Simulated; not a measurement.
# TiNaS2, B3LYP: a self-consistent calculation at fixed positions

Program: an electronic-structure code (development build), plane waves with its own PAW datasets. The cell is strained, with displaced atoms. It was generated, and needn't be a real material.

## Input

Lengths are in Å, energies in eV and positions fractional. Keys for the starting density, mixing and convergence are left out.

```yaml
crystal:
  lattice:
    - [1.668723, 3.014266, 0.004449]
    - [-1.739385, 3.055062, 0.010016]
    - [-1.726838, 1.048464, 6.925245]
  atoms:
    - { symbol: Ti, position: [0.021237, 0.963385, 0.001326], spin: 1.0 }
    - { symbol: Na, position: [0.499588, 0.017962, 0.485092] }
    - { symbol: S, position: [0.279656, 0.444512, 0.836208] }
    - { symbol: S, position: [0.747081, 0.515707, 0.192801] }
kpoints:
  mp_grid: { grid: [6, 6, 3], shift: [0, 0, 0] }
magnetization:
  spin_polarized: true
scf:
  occupations: { method: fermi_dirac, width: 0.0167 }
hamiltonian:
  pseudopotentials: { kind: paw }
  xc: b3lyp
basis:
  ecutwfc: 420
```

## Result

- Free energy: -5813.4129 eV per cell, -1453.3532 eV per atom (its zero depends on the PAW datasets)
- Energy extrapolated to zero smearing: -5813.4129 eV per cell
- Valence electrons: 33
- k-points at the start of the run: 56
- Spin: collinear
- Total spin moment of the cell: about 1.0 μB

Electrons near each atom are the smooth valence density's integral over a sphere (radii in Å: Ti 1.40, Na 1.40, S 1.32). The spheres may overlap, only waves up to 11 Å⁻¹ are summed, and the values aren't ionic charges. The spin moments are the program's own, from other spheres that don't overlap.

| Atom | Electrons | Spin moment, μB |
|---|---|---|
| Ti 1 | 11.44 | 0.66 |
| Na 2 | 8.25 | 0.01 |
| S 3 | 5.70 | 0.01 |
| S 4 | 5.62 | 0.00 |

Long-wave Fourier components of the smooth valence density, as its integral over the cell times exp(-iG·r), in electrons:

| h k l | d, Å | Re | Im |
|---|---|---|---|
| 0 0 1 | 6.920 | 6.99 | -1.30 |
| 0 0 2 | 3.460 | 10.7 | 1.95 |
| 1 1 0 | 3.000 | 0.05 | 1.42 |
| 0 1 1 | 2.973 | -0.73 | 1.71 |
| 1 1 1 | 2.916 | 8.79 | 0.80 |
| 1 0 0 | 2.912 | 0.00 | -0.93 |
| 0 1 0 | 2.879 | 8.49 | 0.26 |
| 1 0 -1 | 2.830 | 8.79 | -1.52 |
| 1 1 -1 | 2.614 | 16.1 | -0.12 |
| 0 1 2 | 2.604 | 15.8 | 1.64 |
| 1 0 1 | 2.559 | 15.8 | -0.90 |
| 1 1 2 | 2.455 | -2.45 | 0.39 |
| 0 1 -1 | 2.427 | -2.15 | 2.22 |
| 1 0 -2 | 2.401 | -2.35 | 0.16 |

This state isn't known to be the ground state. A hybrid can settle in a wrong state on a partly filled d or f shell, so these values are doubtful.
